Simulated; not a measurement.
# Al2Pt, a composed functional: a self-consistent calculation at fixed positions

Program: an electronic-structure code (development build), plane waves with its own PAW datasets. The cell is a known structure type with other elements put in, at an estimated volume. It was generated, and needn't be a real material.

## Input

Lengths are in Å, energies in eV and positions fractional. Keys for the starting density, mixing and convergence are left out.

```yaml
crystal:
  lattice:
    - [4.372036, 0.0, 0.0]
    - [-2.186018, 3.786298, 0.0]
    - [0.0, 0.0, 2.763752]
  atoms:
    - { symbol: Al, position: [0.3333, 0.6667, 0.5] }
    - { symbol: Al, position: [0.6666, 0.3333, 0.5] }
    - { symbol: Pt, position: [0.0, 0.0, 0.0] }
kpoints:
  mp_grid: { grid: [5, 5, 6], shift: [0.0, 0.0, 0.0] }
magnetization:
  spin_polarized: false
scf:
  occupations: { method: fermi_dirac, width: 0.0429 }
  lower_state_search: "off"
hamiltonian:
  pseudopotentials: { kind: paw }
  xc: { exchange: { slater: 0.61, b88: 0.39 }, correlation: pbe }
basis:
  ecutwfc: 420
```

## Result

- Free energy: -13345.2909 eV per cell, -4448.4303 eV per atom (its zero depends on the PAW datasets)
- Energy extrapolated to zero smearing: -13345.2854 eV per cell
- Valence electrons: 24
- k-points at the start of the run: 36
- Spin: not polarised

Electrons near each atom are the smooth valence density's integral over a sphere (radii in Å: Al 1.40, Pt 1.40). The spheres may overlap, only waves up to 11 Å⁻¹ are summed, and the values aren't ionic charges.

| Atom | Electrons |
|---|---|
| Al 1 | 2.29 |
| Al 2 | 2.29 |
| Pt 3 | 17.02 |

Long-wave Fourier components of the smooth valence density, as its integral over the cell times exp(-iG·r), in electrons:

| h k l | d, Å | Re | Im |
|---|---|---|---|
| 0 1 0 | 3.786 | 11.9 | 0.00 |
| 1 0 0 | 3.786 | 11.9 | 0.00 |
| 1 -1 0 | 3.786 | 11.9 | 0.00 |
| 0 0 1 | 2.764 | 9.41 | 0.00 |
| 0 1 1 | 2.232 | 7.54 | 0.00 |
| 0 1 -1 | 2.232 | 7.54 | 0.00 |
| 1 0 1 | 2.232 | 7.54 | 0.00 |
| 1 0 -1 | 2.232 | 7.54 | 0.00 |
| 1 -1 1 | 2.232 | 7.54 | 0.00 |
| 1 -1 -1 | 2.232 | 7.54 | 0.00 |
| 1 1 0 | 2.186 | 7.11 | 0.00 |
| 1 -2 0 | 2.186 | 7.11 | 0.00 |
| 2 -1 0 | 2.186 | 7.11 | 0.00 |
| 0 2 0 | 1.893 | 5.86 | 0.00 |

This state isn't known to be the ground state.
